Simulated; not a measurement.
# Eu5Si3, a composed functional: a self-consistent calculation at fixed positions

Program: an electronic-structure code (development build), plane waves with its own PAW datasets. The system is an isolated atom, molecule or cluster in a periodic box.

## Input

Lengths are in Å, energies in eV and positions fractional. Keys for the starting density, mixing and convergence are left out.

```yaml
crystal:
  lattice:
    - [14.007401, 0.0, 0.0]
    - [0.0, 13.348807, 0.0]
    - [0.0, 0.0, 13.189728]
  atoms:
    - { symbol: Eu, position: [0.496168222, 0.485745184, 0.490509442] }
    - { symbol: Eu, position: [0.577089456, 0.72439139, 0.354741056] }
    - { symbol: Eu, position: [0.262650165, 0.350767063, 0.409141944] }
    - { symbol: Eu, position: [0.737349835, 0.611125639, 0.565809892] }
    - { symbol: Eu, position: [0.342847105, 0.59521597, 0.27893267] }
    - { symbol: Si, position: [0.448477171, 0.450562499, 0.72106733] }
    - { symbol: Si, position: [0.605516131, 0.27560861, 0.496405779] }
    - { symbol: Si, position: [0.321820391, 0.449692711, 0.621886878] }
kpoints:
  mp_grid: { grid: [1, 1, 1], shift: [0.0, 0.0, 0.0] }
magnetization:
  spin_polarized: false
scf:
  occupations: { method: fermi_dirac }
hamiltonian:
  pseudopotentials: { kind: paw }
  xc: { exchange: r2scan, correlation: pbesol }
basis:
  ecutwfc: 500
```

## Result

- Free energy: -45827.4093 eV per cell, -5728.4262 eV per atom (its zero depends on the PAW datasets)
- Energy extrapolated to zero smearing: -45826.9490 eV per cell
- Valence electrons: 97
- k-points at the start of the run: 1
- Spin: not polarised

Electrons near each atom are the smooth valence density's integral over a sphere (radii in Å: Eu 1.40, Si 1.40). The spheres may overlap, only waves up to 11 Å⁻¹ are summed, and the values aren't ionic charges.

| Atom | Electrons |
|---|---|
| Eu 1 | 14.64 |
| Eu 2 | 14.70 |
| Eu 3 | 14.68 |
| Eu 4 | 14.68 |
| Eu 5 | 14.69 |
| Si 6 | 3.02 |
| Si 7 | 2.64 |
| Si 8 | 3.17 |

Long-wave Fourier components of the smooth valence density, as its integral over the cell times exp(-iG·r), in electrons:

| h k l | d, Å | Re | Im |
|---|---|---|---|
| 1 0 0 | 14.007 | -51.2 | -8.72 |
| 0 1 0 | 13.349 | -62.5 | 14.6 |
| 0 0 1 | 13.190 | -65.2 | -25.4 |
| 1 1 0 | 9.664 | 10.8 | -1.09 |
| 1 -1 0 | 9.664 | 53.8 | 23.8 |
| 1 0 1 | 9.603 | 14.8 | 13.5 |
| 1 0 -1 | 9.603 | 51.0 | -18.8 |
| 0 1 1 | 9.382 | 53.9 | 6.39 |
| 0 1 -1 | 9.382 | 30.3 | -13.9 |
| 1 1 1 | 7.795 | -0.41 | -1.57 |
| 1 1 -1 | 7.795 | -1.07 | 8.88 |
| 1 -1 1 | 7.795 | -10.9 | -10.5 |
| 1 -1 -1 | 7.795 | -73.0 | 0.75 |
| 2 0 0 | 7.004 | -10.1 | 3.70 |

This state isn't known to be the ground state.
